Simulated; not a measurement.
# Tl2F4Zn2, a composed functional: a self-consistent calculation at fixed positions

Program: an electronic-structure code (development build), plane waves with its own PAW datasets. The cell is a known structure type with other elements put in, then strained and with its atoms displaced. It was generated, and needn't be a real material.

## Input

Lengths are in Å, energies in eV and positions fractional. Keys for the starting density, mixing and convergence are left out.

```yaml
crystal:
  lattice:
    - [-0.081717, 5.379644, 0.067857]
    - [5.175146, -0.081717, 0.118767]
    - [2.427831, 2.58104, -5.276944]
  atoms:
    - { symbol: Tl, position: [0.518725, 0.531678, 0.004327] }
    - { symbol: Tl, position: [0.278029, 0.736405, 0.501243] }
    - { symbol: F, position: [0.349997, 0.346258, 0.752188] }
    - { symbol: F, position: [0.748503, 0.135821, 0.21551] }
    - { symbol: F, position: [0.90734, 0.951093, 0.732748] }
    - { symbol: F, position: [0.051704, 0.579209, 0.268541] }
    - { symbol: Zn, position: [0.029838, 0.053383, 0.009934] }
    - { symbol: Zn, position: [0.811617, 0.25323, 0.511126] }
kpoints:
  mp_grid: { grid: [4, 4, 4], shift: [0.0, 0.0, 0.0] }
magnetization:
  spin_polarized: false
scf:
  occupations: { method: fermi_dirac, width: 0.0118 }
  lower_state_search: "off"
hamiltonian:
  pseudopotentials: { kind: paw }
  xc: { exchange: { rpw86: 0.63, rpbe: 0.37 }, correlation: pbesol }
basis:
  ecutwfc: 420
```

## Result

- Free energy: -32985.5336 eV per cell, -4123.1917 eV per atom (its zero depends on the PAW datasets)
- Energy extrapolated to zero smearing: -32985.5334 eV per cell
- Valence electrons: 78
- k-points at the start of the run: 36
- Spin: not polarised

Electrons near each atom are the smooth valence density's integral over a sphere (radii in Å: Tl 1.40, F 0.96, Zn 1.40). The spheres may overlap, only waves up to 11 Å⁻¹ are summed, and the values aren't ionic charges.

| Atom | Electrons |
|---|---|
| Tl 1 | 11.21 |
| Tl 2 | 11.24 |
| F 3 | 6.71 |
| F 4 | 6.74 |
| F 5 | 6.69 |
| F 6 | 6.72 |
| Zn 7 | 11.65 |
| Zn 8 | 11.48 |

Long-wave Fourier components of the smooth valence density, as its integral over the cell times exp(-iG·r), in electrons:

| h k l | d, Å | Re | Im |
|---|---|---|---|
| 0 0 1 | 5.365 | 0.02 | 0.01 |
| 1 0 0 | 4.858 | 9.77 | 1.64 |
| 1 0 1 | 4.757 | 1.96 | -3.77 |
| 0 1 0 | 4.742 | 0.01 | -6.78 |
| 0 1 1 | 4.576 | 3.99 | 0.92 |
| 1 -1 0 | 3.787 | 2.03 | 11.9 |
| 1 1 1 | 3.668 | -1.99 | -1.47 |
| 1 -1 1 | 3.116 | 30.9 | 16.9 |
| 1 1 0 | 3.102 | 31.2 | 6.83 |
| 1 -1 -1 | 3.072 | 28.4 | -21.4 |
| 1 0 -1 | 3.015 | -6.25 | 3.26 |
| 0 1 -1 | 3.006 | 0.65 | -4.44 |
| 1 1 2 | 2.959 | 26.6 | -32.3 |
| 1 0 2 | 2.942 | 1.38 | -2.52 |

This state isn't known to be the ground state.
